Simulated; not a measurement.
# Pt2I2, r2SCAN: a self-consistent calculation at fixed positions

Program: an electronic-structure code (development build), plane waves with its own PAW datasets. The cell is a known structure type with other elements put in, then strained and with its atoms displaced. It was generated, and needn't be a real material.

## Input

Lengths are in Å, energies in eV and positions fractional. Keys for the starting density, mixing and convergence are left out.

```yaml
crystal:
  lattice:
    - [-0.03844, 3.919087, 4.004279]
    - [3.972876, -0.015833, 3.981673]
    - [3.96718, 3.890785, -0.010138]
  atoms:
    - { symbol: Pt, position: [0.487116, 0.554087, 0.49463] }
    - { symbol: Pt, position: [0.75249, 0.757556, 0.781051] }
    - { symbol: I, position: [0.014222, 0.988409, 0.984396] }
    - { symbol: I, position: [0.202793, 0.262469, 0.256999] }
kpoints:
  mp_grid: { grid: [4, 4, 4], shift: [0.0, 0.5, 0.5] }
magnetization:
  spin_polarized: false
scf:
  occupations: { method: fermi_dirac, width: 0.1392 }
  lower_state_search: "off"
hamiltonian:
  pseudopotentials: { kind: paw }
  xc: r2scan
basis:
  ecutwfc: 500
```

## Result

- Free energy: -40123.7025 eV per cell, -10030.9256 eV per atom (its zero depends on the PAW datasets)
- Energy extrapolated to zero smearing: -40123.5224 eV per cell
- Valence electrons: 70
- k-points at the start of the run: 32
- Spin: not polarised

Electrons near each atom are the smooth valence density's integral over a sphere (radii in Å: Pt 1.40, I 1.40). The spheres may overlap, only waves up to 11 Å⁻¹ are summed, and the values aren't ionic charges.

| Atom | Electrons |
|---|---|
| Pt 1 | 16.48 |
| Pt 2 | 16.48 |
| I 3 | 14.90 |
| I 4 | 14.90 |

Long-wave Fourier components of the smooth valence density, as its integral over the cell times exp(-iG·r), in electrons:

| h k l | d, Å | Re | Im |
|---|---|---|---|
| 1 0 0 | 4.614 | 2.95 | -0.64 |
| 0 1 0 | 4.580 | -0.69 | 6.86 |
| 0 0 1 | 4.570 | 1.03 | 1.65 |
| 1 1 1 | 4.555 | -6.71 | 3.41 |
| 1 1 0 | 3.998 | -0.14 | -5.46 |
| 0 1 1 | 3.989 | -0.31 | 2.77 |
| 1 0 1 | 3.913 | 0.59 | 1.39 |
| 1 0 -1 | 2.835 | 38.7 | 3.73 |
| 1 2 1 | 2.812 | 37.1 | -6.20 |
| 1 -1 0 | 2.809 | 37.6 | 6.45 |
| 2 1 1 | 2.801 | 37.7 | -0.05 |
| 0 1 -1 | 2.792 | 38.3 | -2.79 |
| 1 1 2 | 2.778 | 37.4 | -3.48 |
| 2 1 0 | 2.416 | -5.05 | -0.81 |

This state isn't known to be the ground state.
